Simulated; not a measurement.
# LaAs, PBE with spin-orbit coupling: a self-consistent calculation at fixed positions

Program: an electronic-structure code (development build), plane waves with its own PAW datasets. The cell is a known structure type with other elements put in, then strained and with its atoms displaced. It was generated, and needn't be a real material.

## Input

Lengths are in Å, energies in eV and positions fractional. Keys for the starting density, mixing and convergence are left out.

```yaml
crystal:
  lattice:
    - [4.015092, -0.059181, -0.020233]
    - [-0.059181, 3.961684, -0.050793]
    - [-0.020233, -0.050793, 3.965739]
  atoms:
    - { symbol: La, position: [0.005149, 0.027894, 0.998778] }
    - { symbol: As, position: [0.51495, 0.486743, 0.48741] }
kpoints:
  mp_grid: { grid: [5, 5, 5], shift: [0.5, 0.0, 0.0] }
magnetization:
  noncollinear: true
  spin_orbit: true
scf:
  occupations: { method: gaussian, width: 0.0181 }
hamiltonian:
  pseudopotentials: { kind: paw_fr }
  xc: pbe
basis:
  ecutwfc: 420
```

## Result

- Free energy: -11113.7828 eV per cell, -5556.8914 eV per atom (its zero depends on the PAW datasets)
- Energy extrapolated to zero smearing: -11113.7826 eV per cell
- Valence electrons: 26
- k-points at the start of the run: 63
- Spin: spinor wavefunctions, with every site's spin moment under 0.01 μB

Electrons near each atom are the smooth valence density's integral over a sphere (radii in Å: La 1.40, As 1.40). The spheres may overlap, only waves up to 11 Å⁻¹ are summed, and the values aren't ionic charges.

| Atom | Electrons |
|---|---|
| La 1 | 8.09 |
| As 2 | 13.92 |

Long-wave Fourier components of the smooth valence density, as its integral over the cell times exp(-iG·r), in electrons:

| h k l | d, Å | Re | Im |
|---|---|---|---|
| 1 0 0 | 4.014 | -5.99 | 0.94 |
| 0 0 1 | 3.965 | -6.02 | -0.90 |
| 0 1 0 | 3.959 | -6.11 | -2.03 |
| 1 -1 0 | 2.862 | 13.2 | -1.19 |
| 0 1 -1 | 2.838 | 13.2 | -0.62 |
| 1 0 -1 | 2.836 | 13.1 | -1.81 |
| 1 0 1 | 2.806 | 13.1 | -0.23 |
| 1 1 0 | 2.777 | 12.9 | -0.81 |
| 0 1 1 | 2.766 | 12.7 | 0.96 |
| 1 -1 1 | 2.333 | -5.72 | 1.16 |
| 1 -1 -1 | 2.308 | -5.45 | 2.36 |
| 1 1 -1 | 2.303 | -5.73 | 0.22 |
| 1 1 1 | 2.248 | -5.65 | -0.98 |
| 2 0 0 | 2.007 | 8.37 | -1.41 |

This state isn't known to be the ground state.
